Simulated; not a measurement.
# Si2SrPd2, a composed functional with spin-orbit coupling: a self-consistent calculation at fixed positions

Program: an electronic-structure code (development build), plane waves with its own PAW datasets. The cell is strained, with displaced atoms. It was generated, and needn't be a real material.

## Input

Lengths are in Å, energies in eV and positions fractional. Keys for the starting density, mixing and convergence are left out.

```yaml
crystal:
  lattice:
    - [0.062135, 4.461532, 0.007714]
    - [4.489047, 0.062135, -0.060056]
    - [2.344398, 2.252995, -4.904684]
  atoms:
    - { symbol: Si, position: [0.37023, 0.371565, 0.254412] }
    - { symbol: Si, position: [0.627982, 0.627154, 0.731719] }
    - { symbol: Sr, position: [0.004116, 0.989815, 0.000317] }
    - { symbol: Pd, position: [0.753967, 0.238443, 0.510847] }
    - { symbol: Pd, position: [0.224306, 0.74755, 0.492002] }
kpoints:
  mp_grid: { grid: [3, 3, 2], shift: [0, 0, 0] }
magnetization:
  noncollinear: true
  spin_orbit: true
scf:
  occupations: { method: fermi_dirac, width: 0.0882 }
hamiltonian:
  pseudopotentials: { kind: paw_fr }
  xc:
    exchange: pbe
    correlation: pbe
    exx: { coeff: 0.308, omega: 0.18 }
basis:
  ecutwfc: 420
```

## Result

The hybrid ran on the mesh above. Its free energy and density were then corrected to a 5×5×4 mesh, by adding the change that a PBE run showed between the two meshes.

- Free energy: -18771.1221 eV per cell, -3754.2244 eV per atom (its zero depends on the PAW datasets)
- Valence electrons: 54
- k-points at the start of the run: 10
- Spin: spinor wavefunctions, with every site's spin moment under 0.01 μB

Electrons near each atom are the smooth valence density's integral over a sphere (radii in Å: Si 1.40, Sr 1.40, Pd 1.40). The spheres may overlap, only waves up to 11 Å⁻¹ are summed, and the values aren't ionic charges.

| Atom | Electrons |
|---|---|
| Si 1 | 3.31 |
| Si 2 | 3.39 |
| Sr 3 | 8.04 |
| Pd 4 | 17.46 |
| Pd 5 | 17.46 |

Long-wave Fourier components of the smooth valence density, as its integral over the cell times exp(-iG·r), in electrons:

| h k l | d, Å | Re | Im |
|---|---|---|---|
| 0 0 1 | 4.877 | -23.5 | 0.24 |
| 0 1 1 | 4.119 | 4.45 | 0.29 |
| 1 0 0 | 4.063 | 6.09 | 0.00 |
| 1 0 1 | 4.050 | -0.76 | -0.56 |
| 0 1 0 | 4.034 | 4.25 | 0.42 |
| 1 1 1 | 3.208 | -16.8 | -2.22 |
| 1 -1 0 | 3.120 | -16.8 | -1.01 |
| 1 1 2 | 2.701 | 24.8 | 2.11 |
| 0 1 2 | 2.668 | 3.08 | 0.28 |
| 1 1 0 | 2.660 | 24.7 | 2.51 |
| 1 -1 -1 | 2.655 | 24.7 | 0.36 |
| 1 0 -1 | 2.633 | 4.10 | -0.19 |
| 1 0 2 | 2.622 | 9.13 | 0.19 |
| 1 -1 1 | 2.602 | 23.9 | -0.03 |

This state isn't known to be the ground state.
